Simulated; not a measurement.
# Ho2Te2, PBE +U: a self-consistent calculation at fixed positions

Program: an electronic-structure code (development build), plane waves with its own PAW datasets. The cell matches entry 9008649 of the Crystallography Open Database, at 1.023 times its volume per atom.

## Input

Lengths are in Å, energies in eV and positions fractional. Keys for the starting density, mixing and convergence are left out.

```yaml
crystal:
  lattice:
    - [0.0, 3.04758209, 3.04758209]
    - [6.09516419, 0.0, 6.09516419]
    - [3.04758209, 3.04758209, 0.0]
  atoms:
    - { symbol: Ho, position: [0.0, 0.0, 0.0], spin: 4.0 }
    - { symbol: Ho, position: [0.0, 0.5, 0.0], spin: -4.0 }
    - { symbol: Te, position: [0.5, 0.25, 0.5], spin: 0.0 }
    - { symbol: Te, position: [0.5, 0.75, 0.5], spin: 0.0 }
kpoints:
  mp_grid: { grid: [5, 3, 5], shift: [0.0, 0.0, 0.0] }
magnetization:
  spin_polarized: true
scf:
  occupations: { method: fermi_dirac, width: 0.0378 }
hamiltonian:
  pseudopotentials: { kind: paw }
  xc: pbe
  hubbard:
    projectors: all-electron-ortho-atomic
    sites: [{ species: Ho, l: f, u_eff: 2.37 }]
basis:
  ecutwfc: 420
```

## Result

- Free energy: -36603.8672 eV per cell, -9150.9668 eV per atom (its zero depends on the PAW datasets)
- Energy extrapolated to zero smearing: -36603.8539 eV per cell
- Valence electrons: 74
- k-points at the start of the run: 24
- Spin: collinear
- Total spin moment of the cell: about 0.0 μB

Electrons near each atom are the smooth valence density's integral over a sphere (radii in Å: Ho 1.40, Te 1.40). The spheres may overlap, only waves up to 11 Å⁻¹ are summed, and the values aren't ionic charges. The spin moments are the program's own, from other spheres that don't overlap.

| Atom | Electrons | Spin moment, μB |
|---|---|---|
| Ho 1 | 19.00 | 3.23 |
| Ho 2 | 19.00 | -3.23 |
| Te 3 | 14.34 | 0.00 |
| Te 4 | 14.34 | 0.00 |

Long-wave Fourier components of the smooth valence density, as its integral over the cell times exp(-iG·r), in electrons:

| h k l | d, Å | Re | Im |
|---|---|---|---|
| 0 2 0 | 3.519 | 8.54 | 0.00 |
| 0 0 1 | 3.519 | 8.54 | 0.00 |
| 1 0 0 | 3.519 | 8.54 | 0.00 |
| 1 2 1 | 3.519 | 8.54 | 0.00 |
| 1 2 0 | 3.048 | 46.6 | 0.00 |
| 0 2 1 | 3.048 | 46.6 | 0.00 |
| 1 0 1 | 3.048 | 46.6 | 0.00 |
| 0 2 -1 | 2.155 | 33.8 | 0.00 |
| 1 -2 0 | 2.155 | 33.8 | 0.00 |
| 1 4 1 | 2.155 | 33.8 | 0.00 |
| 1 0 -1 | 2.155 | 33.8 | 0.00 |
| 2 2 1 | 2.155 | 33.7 | 0.00 |
| 1 2 2 | 2.155 | 33.7 | 0.00 |
| 0 4 1 | 1.838 | 6.50 | 0.00 |

This state isn't known to be the ground state. An open f shell has many self-consistent states, and a run often ends in a higher one.
